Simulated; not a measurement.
# O6Sr2CuTe, PBE: a self-consistent calculation at fixed positions

Program: an electronic-structure code (development build), plane waves with its own PAW datasets. The cell is strained, with displaced atoms. It was generated, and needn't be a real material.

## Input

Lengths are in Å, energies in eV and positions fractional. Keys for the starting density, mixing and convergence are left out.

```yaml
crystal:
  lattice:
    - [0.030474, 5.313772, 0.05511]
    - [5.170083, 0.030474, -0.005926]
    - [2.604898, 2.629166, -4.085537]
  atoms:
    - { symbol: O, position: [0.194873, 0.277023, 0.03737] }
    - { symbol: O, position: [0.290787, 0.793051, 0.000424] }
    - { symbol: O, position: [0.781939, 0.669072, 0.003492] }
    - { symbol: O, position: [0.694868, 0.192802, 0.015284] }
    - { symbol: O, position: [0.294427, 0.278791, 0.468537] }
    - { symbol: O, position: [0.738455, 0.708635, 0.56318] }
    - { symbol: Sr, position: [0.733314, 0.269973, 0.483249] }
    - { symbol: Sr, position: [0.266322, 0.712002, 0.489101] }
    - { symbol: Cu, position: [0.99494, 0.011804, 0.002379] }
    - { symbol: Te, position: [0.539426, 0.51721, 0.973744] }
kpoints:
  mp_grid: { grid: [4, 4, 5], shift: [0.5, 0.0, 0.5] }
magnetization:
  spin_polarized: false
scf:
  occupations: { method: fermi_dirac }
hamiltonian:
  pseudopotentials: { kind: paw }
  xc: pbe
basis:
  ecutwfc: 420
```

## Result

- Free energy: -24096.4591 eV per cell, -2409.6459 eV per atom (its zero depends on the PAW datasets)
- Energy extrapolated to zero smearing: -24096.4056 eV per cell
- Valence electrons: 91
- k-points at the start of the run: 40
- Spin: not polarised

Electrons near each atom are the smooth valence density's integral over a sphere (radii in Å: O 0.95, Sr 1.40, Cu 1.40, Te 1.40). The spheres may overlap, only waves up to 11 Å⁻¹ are summed, and the values aren't ionic charges.

| Atom | Electrons |
|---|---|
| O 1 | 5.75 |
| O 2 | 5.79 |
| O 3 | 6.09 |
| O 4 | 5.90 |
| O 5 | 5.76 |
| O 6 | 5.98 |
| Sr 7 | 8.22 |
| Sr 8 | 8.23 |
| Cu 9 | 19.34 |
| Te 10 | 16.86 |

Long-wave Fourier components of the smooth valence density, as its integral over the cell times exp(-iG·r), in electrons:

| h k l | d, Å | Re | Im |
|---|---|---|---|
| 1 0 0 | 4.505 | 1.39 | 3.58 |
| 1 0 1 | 4.420 | 4.12 | 1.59 |
| 0 1 1 | 4.381 | 4.17 | -1.91 |
| 0 1 0 | 4.371 | -0.23 | -0.72 |
| 0 0 1 | 4.109 | 25.5 | -0.36 |
| 1 1 1 | 3.727 | 23.1 | -7.06 |
| 1 -1 0 | 3.684 | 23.0 | -1.44 |
| 1 1 0 | 2.779 | 21.1 | -4.04 |
| 1 -1 -1 | 2.765 | 19.5 | -1.91 |
| 1 1 2 | 2.743 | 21.4 | 2.92 |
| 1 -1 1 | 2.721 | 21.0 | 2.41 |
| 2 0 1 | 2.656 | 22.6 | -4.26 |
| 0 2 1 | 2.585 | 24.1 | -2.90 |
| 1 0 -1 | 2.456 | 10.4 | 4.02 |

This state isn't known to be the ground state.
